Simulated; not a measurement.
# YbN, r2SCAN: a self-consistent calculation at fixed positions

Program: an electronic-structure code (development build), plane waves with its own PAW datasets. The cell is a known structure type with other elements put in, at an estimated volume. It was generated, and needn't be a real material.

## Input

Lengths are in Å, energies in eV and positions fractional. Keys for the starting density, mixing and convergence are left out.

```yaml
crystal:
  lattice:
    - [0.0, 2.34599265, 2.34599265]
    - [2.34599265, 0.0, 2.34599265]
    - [2.34599265, 2.34599265, 0.0]
  atoms:
    - { symbol: Yb, position: [0.0, 0.0, 0.0], spin: 1.0 }
    - { symbol: "N", position: [0.5, 0.5, 0.5] }
kpoints:
  mp_grid: { grid: [7, 7, 7], shift: [0.0, 0.0, 0.0] }
magnetization:
  spin_polarized: true
scf:
  occupations: { method: fermi_dirac }
hamiltonian:
  pseudopotentials: { kind: paw }
  xc: r2scan
basis:
  ecutwfc: 500
```

## Result

- Free energy: -14193.7600 eV per cell, -7096.8800 eV per atom (its zero depends on the PAW datasets)
- Energy extrapolated to zero smearing: -14193.7337 eV per cell
- Valence electrons: 29
- k-points at the start of the run: 172 (the crystal's symmetry wasn't imposed)
- Spin: collinear
- Total spin moment of the cell: about 0.9 μB

Electrons near each atom are the smooth valence density's integral over a sphere (radii in Å: Yb 1.40, N 1.02). The spheres may overlap, only waves up to 11 Å⁻¹ are summed, and the values aren't ionic charges. The spin moments are the program's own, from other spheres that don't overlap.

| Atom | Electrons | Spin moment, μB |
|---|---|---|
| Yb 1 | 22.28 | 0.83 |
| N 2 | 4.96 | 0.08 |

Long-wave Fourier components of the smooth valence density, as its integral over the cell times exp(-iG·r), in electrons:

| h k l | d, Å | Re | Im |
|---|---|---|---|
| 0 0 1 | 2.709 | 12.1 | 0.00 |
| 0 1 0 | 2.709 | 12.1 | 0.00 |
| 1 0 0 | 2.709 | 12.1 | 0.00 |
| 1 1 1 | 2.709 | 12.1 | 0.00 |
| 0 1 1 | 2.346 | 16.5 | 0.00 |
| 1 0 1 | 2.346 | 16.5 | 0.00 |
| 1 1 0 | 2.346 | 16.5 | 0.00 |
| 0 1 -1 | 1.659 | 10.6 | 0.00 |
| 1 0 -1 | 1.659 | 10.6 | 0.00 |
| 1 1 2 | 1.659 | 10.6 | 0.00 |
| 1 -1 0 | 1.659 | 10.6 | 0.00 |
| 1 2 1 | 1.659 | 10.6 | 0.00 |
| 2 1 1 | 1.659 | 10.6 | 0.00 |
| 0 1 2 | 1.415 | 6.25 | 0.00 |

This state isn't known to be the ground state.
